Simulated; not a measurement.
# B2Ru3Lu, PBE: a self-consistent calculation at fixed positions

Program: an electronic-structure code (development build), plane waves with its own PAW datasets. The cell is disordered. It was generated, and needn't be a real material.

## Input

Lengths are in Å, energies in eV and positions fractional. Keys for the starting density, mixing and convergence are left out.

```yaml
crystal:
  lattice:
    - [3.758528, -0.198657, -0.056881]
    - [0.619474, 4.431205, 0.358483]
    - [1.38632, 0.45017, 4.777883]
  atoms:
    - { symbol: B, position: [0.488973, 0.606173, 0.400736] }
    - { symbol: B, position: [0.794909, 0.364777, 0.222503] }
    - { symbol: Ru, position: [0.370208, 0.054713, 0.400976] }
    - { symbol: Ru, position: [0.858515, 0.90098, 0.957157] }
    - { symbol: Ru, position: [0.32768, 0.520229, 0.056384] }
    - { symbol: Lu, position: [0.919581, 0.460894, 0.652314] }
kpoints:
  mp_grid: { grid: [5, 4, 4], shift: [0.0, 0.5, 0.5] }
magnetization:
  spin_polarized: false
scf:
  occupations: { method: fermi_dirac }
  lower_state_search: "off"
hamiltonian:
  pseudopotentials: { kind: paw }
  xc: pbe
basis:
  ecutwfc: 420
```

## Result

- Free energy: -32677.1989 eV per cell, -5446.1998 eV per atom (its zero depends on the PAW datasets)
- Energy extrapolated to zero smearing: -32677.1120 eV per cell
- Valence electrons: 79
- k-points at the start of the run: 40
- Spin: not polarised

Electrons near each atom are the smooth valence density's integral over a sphere (radii in Å: B 1.15, Ru 1.40, Lu 1.40). The spheres may overlap, only waves up to 11 Å⁻¹ are summed, and the values aren't ionic charges.

| Atom | Electrons |
|---|---|
| B 1 | 3.41 |
| B 2 | 3.32 |
| Ru 3 | 15.43 |
| Ru 4 | 15.25 |
| Ru 5 | 15.80 |
| Lu 6 | 23.56 |

Long-wave Fourier components of the smooth valence density, as its integral over the cell times exp(-iG·r), in electrons:

| h k l | d, Å | Re | Im |
|---|---|---|---|
| 0 0 1 | 4.739 | 0.47 | 5.23 |
| 0 1 0 | 4.392 | -13.5 | -0.61 |
| 1 0 0 | 3.635 | 9.51 | 1.47 |
| 0 1 1 | 3.576 | 1.08 | -0.78 |
| 1 0 1 | 3.305 | -15.8 | 21.8 |
| 0 1 -1 | 2.955 | 1.67 | 22.5 |
| 1 1 1 | 2.874 | 24.1 | 18.2 |
| 1 1 0 | 2.848 | -12.8 | -0.72 |
| 1 -1 0 | 2.755 | -7.84 | -1.37 |
| 1 0 -1 | 2.592 | 12.1 | -17.5 |
| 1 -1 1 | 2.456 | 21.0 | 7.55 |
| 0 0 2 | 2.370 | 8.91 | -7.22 |
| 1 -1 -1 | 2.314 | 17.7 | 23.3 |
| 0 1 2 | 2.273 | 3.43 | 31.5 |

This state isn't known to be the ground state.
